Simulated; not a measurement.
# Cl3Al, a composed functional: a self-consistent calculation at fixed positions

Program: an electronic-structure code (development build), plane waves with its own PAW datasets. The cell is strained, with displaced atoms. It was generated, and needn't be a real material.

## Input

Lengths are in Å, energies in eV and positions fractional. Keys for the starting density, mixing and convergence are left out.

```yaml
crystal:
  lattice:
    - [3.402503, 0.00229, 0.005317]
    - [-1.699269, 2.949186, -0.016847]
    - [0.01302, -0.040121, 8.46445]
  atoms:
    - { symbol: Cl, position: [0.995274, 0.002263, 0.012191] }
    - { symbol: Cl, position: [0.336156, 0.669432, 0.341884] }
    - { symbol: Cl, position: [0.68909, 0.328244, 0.668125] }
    - { symbol: Al, position: [0.005067, 0.015325, 0.504935] }
kpoints:
  mp_grid: { grid: [4, 4, 1], shift: [0, 0, 0] }
magnetization:
  spin_polarized: false
scf:
  occupations: { method: fermi_dirac }
hamiltonian:
  pseudopotentials: { kind: paw }
  xc:
    exchange: hjs_pbesol
    correlation: pbesol
    exx: { coeff: 0.173, omega: 0.229 }
basis:
  ecutwfc: 420
```

## Result

The hybrid ran on the mesh above. Its free energy and density were then corrected to a 6×6×2 mesh, by adding the change that a PBEsol run showed between the two meshes.

- Free energy: -3724.8714 eV per cell, -931.2179 eV per atom (its zero depends on the PAW datasets)
- Valence electrons: 24
- k-points at the start of the run: 10
- Spin: not polarised

Electrons near each atom are the smooth valence density's integral over a sphere (radii in Å: Cl 1.28, Al 1.40). The spheres may overlap, only waves up to 11 Å⁻¹ are summed, and the values aren't ionic charges.

| Atom | Electrons |
|---|---|
| Cl 1 | 6.02 |
| Cl 2 | 6.24 |
| Cl 3 | 6.25 |
| Al 4 | 2.26 |

Long-wave Fourier components of the smooth valence density, as the integral over the cell of the density times exp(-iG·r), in electrons:

| h k l | d, Å | Re | Im |
|---|---|---|---|
| 0 0 1 | 8.464 | -2.26 | -0.23 |
| 0 0 2 | 4.232 | 1.88 | -0.58 |
| 0 1 0 | 2.950 | 0.57 | -0.11 |
| 1 0 0 | 2.949 | 0.79 | 0.33 |
| 1 -1 0 | 2.946 | -0.08 | 0.51 |
| 0 0 3 | 2.821 | 8.84 | -1.26 |
| 0 1 -1 | 2.794 | -0.21 | 0.09 |
| 1 -1 1 | 2.789 | 8.94 | -0.86 |
| 1 0 -1 | 2.787 | 8.92 | 0.03 |
| 1 0 1 | 2.783 | -0.39 | 0.23 |
| 0 1 1 | 2.778 | 8.91 | -0.38 |
| 1 -1 -1 | 2.776 | 0.41 | 0.48 |
| 0 1 -2 | 2.431 | 7.18 | 0.67 |
| 1 -1 2 | 2.426 | 0.04 | 0.12 |

This state isn't known to be the ground state.
